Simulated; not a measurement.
# Ca3F18Ti3, r2SCAN: a self-consistent calculation at fixed positions

Program: an electronic-structure code (development build), plane waves with its own PAW datasets. The cell is a slab in vacuum. It was generated, and needn't be a real material.

## Input

Lengths are in Å, energies in eV and positions fractional. Keys for the starting density, mixing and convergence are left out.

```yaml
crystal:
  lattice:
    - [5.980402, 0.0, 0.0]
    - [0.102949, 5.928949, 0.0]
    - [0.0, 0.0, 25.400853]
  atoms:
    - { symbol: Ca, position: [0.849268, 0.916282, 0.11492], spin: 0.0 }
    - { symbol: Ca, position: [0.399327, 0.377474, 0.285073], spin: 0.0 }
    - { symbol: Ca, position: [0.837685, 0.891544, 0.443994], spin: 0.0 }
    - { symbol: F, position: [0.840827, 0.850471, 0.04297], spin: 0.0 }
    - { symbol: F, position: [0.349926, 0.388691, 0.201475], spin: 0.0 }
    - { symbol: F, position: [0.807746, 0.912096, 0.36272], spin: 0.0 }
    - { symbol: F, position: [0.563, 0.096287, 0.109417], spin: 0.0 }
    - { symbol: F, position: [0.084497, 0.635303, 0.268508], spin: 0.0 }
    - { symbol: F, position: [0.559884, 0.155807, 0.43945], spin: 0.0 }
    - { symbol: F, position: [0.57372, 0.649493, 0.113696], spin: 0.0 }
    - { symbol: F, position: [0.047255, 0.140238, 0.270869], spin: 0.0 }
    - { symbol: F, position: [0.573576, 0.616791, 0.429288], spin: 0.0 }
    - { symbol: F, position: [0.427084, 0.392755, 0.042957], spin: 0.0 }
    - { symbol: F, position: [0.916742, 0.873111, 0.208354], spin: 0.0 }
    - { symbol: F, position: [0.346684, 0.389667, 0.365382], spin: 0.0 }
    - { symbol: F, position: [0.162743, 0.103051, 0.131837], spin: 0.0 }
    - { symbol: F, position: [0.631566, 0.617368, 0.296031], spin: 0.0 }
    - { symbol: F, position: [0.103808, 0.115791, 0.461605], spin: 0.0 }
    - { symbol: F, position: [0.157984, 0.642377, 0.121213], spin: 0.0 }
    - { symbol: F, position: [0.65604, 0.127631, 0.293903], spin: 0.0 }
    - { symbol: F, position: [0.137804, 0.623308, 0.454831], spin: 0.0 }
    - { symbol: Ti, position: [0.382036, 0.354731, 0.12733], spin: 1.0 }
    - { symbol: Ti, position: [0.862215, 0.869691, 0.292871], spin: 1.0 }
    - { symbol: Ti, position: [0.372641, 0.370475, 0.444753], spin: 1.0 }
kpoints:
  mp_grid: { grid: [3, 3, 1], shift: [0.0, 0.0, 0.0] }
magnetization:
  spin_polarized: true
scf:
  occupations: { method: gaussian, width: 0.0213 }
hamiltonian:
  pseudopotentials: { kind: paw }
  xc: r2scan
basis:
  ecutwfc: 500
```

## Result

- Free energy: -27579.6880 eV per cell, -1149.1537 eV per atom (its zero depends on the PAW datasets)
- Energy extrapolated to zero smearing: -27579.6851 eV per cell
- Valence electrons: 192
- k-points at the start of the run: 5
- Spin: collinear
- Total spin moment of the cell: about 0.0 μB

Electrons near each atom are the smooth valence density's integral over a sphere (radii in Å: Ca 1.40, F 0.96, Ti 1.40). The spheres may overlap, only waves up to 11 Å⁻¹ are summed, and the values aren't ionic charges. The spin moments are the program's own, from other spheres that don't overlap.

| Atom | Electrons | Spin moment, μB |
|---|---|---|
| Ca 1 | 9.02 | 0.00 |
| Ca 2 | 8.80 | 0.00 |
| Ca 3 | 8.56 | 0.00 |
| F 4 | 6.63 | -0.34 |
| F 5 | 6.75 | 0.00 |
| F 6 | 6.80 | 0.00 |
| F 7 | 6.76 | 0.00 |
| F 8 | 6.68 | 0.00 |
| F 9 | 6.84 | -0.02 |
| F 10 | 6.63 | -0.15 |
| F 11 | 6.67 | 0.00 |
| F 12 | 6.74 | 0.01 |
| F 13 | 6.51 | -0.35 |
| F 14 | 6.66 | -0.01 |
| F 15 | 6.75 | 0.01 |
| F 16 | 6.70 | 0.00 |
| F 17 | 6.75 | 0.00 |
| F 18 | 6.72 | 0.00 |
| F 19 | 6.65 | -0.02 |
| F 20 | 6.76 | 0.00 |
| F 21 | 6.72 | -0.01 |
| Ti 22 | 10.96 | 0.03 |
| Ti 23 | 11.25 | 0.00 |
| Ti 24 | 11.69 | 0.53 |

Long-wave Fourier components of the smooth valence density, as its integral over the cell times exp(-iG·r), in electrons:

| h k l | d, Å | Re | Im |
|---|---|---|---|
| 0 0 1 | 25.401 | -13.0 | -127 |
| 0 0 2 | 12.700 | -4.94 | 2.28 |
| 0 0 3 | 8.467 | -14.4 | -47.6 |
| 0 0 4 | 6.350 | -8.45 | 0.78 |
| 1 0 0 | 5.979 | -10.6 | -0.82 |
| 0 1 0 | 5.929 | 1.29 | -1.60 |
| 1 0 1 | 5.820 | -0.42 | 2.98 |
| 1 0 -1 | 5.820 | -3.38 | -4.72 |
| 0 1 1 | 5.774 | 1.73 | 2.79 |
| 0 1 -1 | 5.774 | 2.35 | 5.35 |
| 1 0 2 | 5.410 | -23.2 | -5.10 |
| 1 0 -2 | 5.410 | 0.58 | -4.13 |
| 0 1 2 | 5.372 | -0.10 | -4.58 |
| 0 1 -2 | 5.372 | -1.92 | 1.41 |

This state isn't known to be the ground state.
